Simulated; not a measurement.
# Nb3Si6, r2SCAN: a self-consistent calculation at fixed positions

Program: an electronic-structure code (development build), plane waves with its own PAW datasets. The cell matches entry 1532204 of the Crystallography Open Database, at 0.979 times its volume per atom.

## Input

Lengths are in Å, energies in eV and positions fractional. Keys for the starting density, mixing and convergence are left out.

```yaml
crystal:
  lattice:
    - [2.381618, 4.125082, 0.0]
    - [-2.381618, 4.125082, 0.0]
    - [0.0, 0.0, 6.545353]
  atoms:
    - { symbol: Nb, position: [0.5, 0.5, 0.5] }
    - { symbol: Nb, position: [0.5, 0.0, 0.83333] }
    - { symbol: Nb, position: [0.0, 0.5, 0.16667] }
    - { symbol: Si, position: [0.15926, 0.15926, 0.5] }
    - { symbol: Si, position: [0.84074, 0.31852, 0.83333] }
    - { symbol: Si, position: [0.68148, 0.15926, 0.16667] }
    - { symbol: Si, position: [0.84074, 0.84074, 0.5] }
    - { symbol: Si, position: [0.15926, 0.68148, 0.83333] }
    - { symbol: Si, position: [0.31852, 0.84074, 0.16667] }
kpoints:
  mp_grid: { grid: [4, 4, 3], shift: [0.0, 0.0, 0.0] }
magnetization:
  spin_polarized: false
scf:
  occupations: { method: gaussian, width: 0.069 }
  lower_state_search: "off"
hamiltonian:
  pseudopotentials: { kind: paw }
  xc: r2scan
basis:
  ecutwfc: 500
```

## Result

- Free energy: -17530.0635 eV per cell, -1947.7848 eV per atom (its zero depends on the PAW datasets)
- Energy extrapolated to zero smearing: -17530.0562 eV per cell
- Valence electrons: 63
- k-points at the start of the run: 8
- Spin: not polarised

Electrons near each atom are the smooth valence density's integral over a sphere (radii in Å: Nb 1.40, Si 1.40). The spheres may overlap, only waves up to 11 Å⁻¹ are summed, and the values aren't ionic charges.

| Atom | Electrons |
|---|---|
| Nb 1 | 11.65 |
| Nb 2 | 11.65 |
| Nb 3 | 11.65 |
| Si 4 | 3.71 |
| Si 5 | 3.71 |
| Si 6 | 3.71 |
| Si 7 | 3.71 |
| Si 8 | 3.71 |
| Si 9 | 3.71 |

Long-wave Fourier components of the smooth valence density, as its integral over the cell times exp(-iG·r), in electrons:

| h k l | d, Å | Re | Im |
|---|---|---|---|
| 1 1 0 | 4.125 | -6.30 | 0.00 |
| 0 1 0 | 4.125 | -6.30 | 0.00 |
| 1 0 0 | 4.125 | -6.30 | 0.00 |
| 1 1 1 | 3.490 | -13.0 | 0.00 |
| 1 1 -1 | 3.490 | -13.0 | 0.00 |
| 0 1 1 | 3.490 | 6.48 | 11.2 |
| 0 1 -1 | 3.490 | 6.48 | -11.2 |
| 1 0 1 | 3.490 | 6.48 | -11.2 |
| 1 0 -1 | 3.490 | 6.48 | 11.2 |
| 0 1 2 | 2.564 | -5.00 | 8.66 |
| 0 1 -2 | 2.564 | -5.00 | -8.66 |
| 1 0 2 | 2.564 | -5.00 | -8.66 |
| 1 0 -2 | 2.564 | -5.00 | 8.66 |
| 1 1 2 | 2.564 | 9.99 | 0.00 |

This state isn't known to be the ground state.
